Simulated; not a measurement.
# Cd4Pd4, a composed functional: a self-consistent calculation at fixed positions

Program: an electronic-structure code (development build), plane waves with its own PAW datasets. The cell is strained, with displaced atoms. It was generated, and needn't be a real material.

## Input

Lengths are in Å, energies in eV and positions fractional. Keys for the starting density, mixing and convergence are left out.

```yaml
crystal:
  lattice:
    - [6.035066, -0.013425, -0.084345]
    - [-0.013425, 6.111785, -0.066812]
    - [-0.050577, -0.040064, 3.636425]
  atoms:
    - { symbol: Cd, position: [0.004511, 0.016825, 0.974489] }
    - { symbol: Cd, position: [0.006138, 0.506999, 0.000672] }
    - { symbol: Cd, position: [0.49991, 0.994025, 0.007615] }
    - { symbol: Cd, position: [0.505277, 0.507067, 0.993147] }
    - { symbol: Pd, position: [0.238303, 0.244312, 0.520502] }
    - { symbol: Pd, position: [0.252326, 0.744654, 0.486994] }
    - { symbol: Pd, position: [0.773377, 0.244483, 0.498513] }
    - { symbol: Pd, position: [0.752927, 0.74614, 0.501272] }
kpoints:
  mp_grid: { grid: [3, 3, 5], shift: [0.0, 0.5, 0.5] }
magnetization:
  spin_polarized: false
scf:
  occupations: { method: fermi_dirac, width: 0.0153 }
  lower_state_search: "off"
hamiltonian:
  pseudopotentials: { kind: paw }
  xc: { exchange: slater, correlation: pbe }
basis:
  ecutwfc: 420
```

## Result

- Free energy: -59429.2963 eV per cell, -7428.6620 eV per atom (its zero depends on the PAW datasets)
- Energy extrapolated to zero smearing: -59429.2949 eV per cell
- Valence electrons: 152
- k-points at the start of the run: 23
- Spin: not polarised

Electrons near each atom are the smooth valence density's integral over a sphere (radii in Å: Cd 1.40, Pd 1.40). The spheres may overlap, only waves up to 11 Å⁻¹ are summed, and the values aren't ionic charges.

| Atom | Electrons |
|---|---|
| Cd 1 | 18.97 |
| Cd 2 | 18.94 |
| Cd 3 | 18.87 |
| Cd 4 | 18.88 |
| Pd 5 | 17.27 |
| Pd 6 | 17.25 |
| Pd 7 | 17.26 |
| Pd 8 | 17.24 |

Long-wave Fourier components of the smooth valence density, as its integral over the cell times exp(-iG·r), in electrons:

| h k l | d, Å | Re | Im |
|---|---|---|---|
| 0 1 0 | 6.111 | 0.12 | 0.37 |
| 1 0 0 | 6.033 | 3.58 | -0.74 |
| 1 -1 0 | 4.304 | 0.19 | 5.19 |
| 1 1 0 | 4.283 | -0.13 | -5.70 |
| 0 0 1 | 3.635 | 7.04 | 2.88 |
| 0 1 -1 | 3.155 | -2.97 | -0.85 |
| 1 0 -1 | 3.153 | -3.47 | -2.85 |
| 0 1 1 | 3.094 | 2.16 | 1.30 |
| 1 0 1 | 3.076 | -2.19 | 1.79 |
| 0 2 0 | 3.055 | 6.87 | -7.28 |
| 2 0 0 | 3.017 | 7.84 | -0.24 |
| 1 1 -1 | 2.821 | -0.78 | -0.58 |
| 1 -1 -1 | 2.783 | -0.18 | -6.64 |
| 1 -1 1 | 2.771 | -0.44 | 4.77 |

This state isn't known to be the ground state.
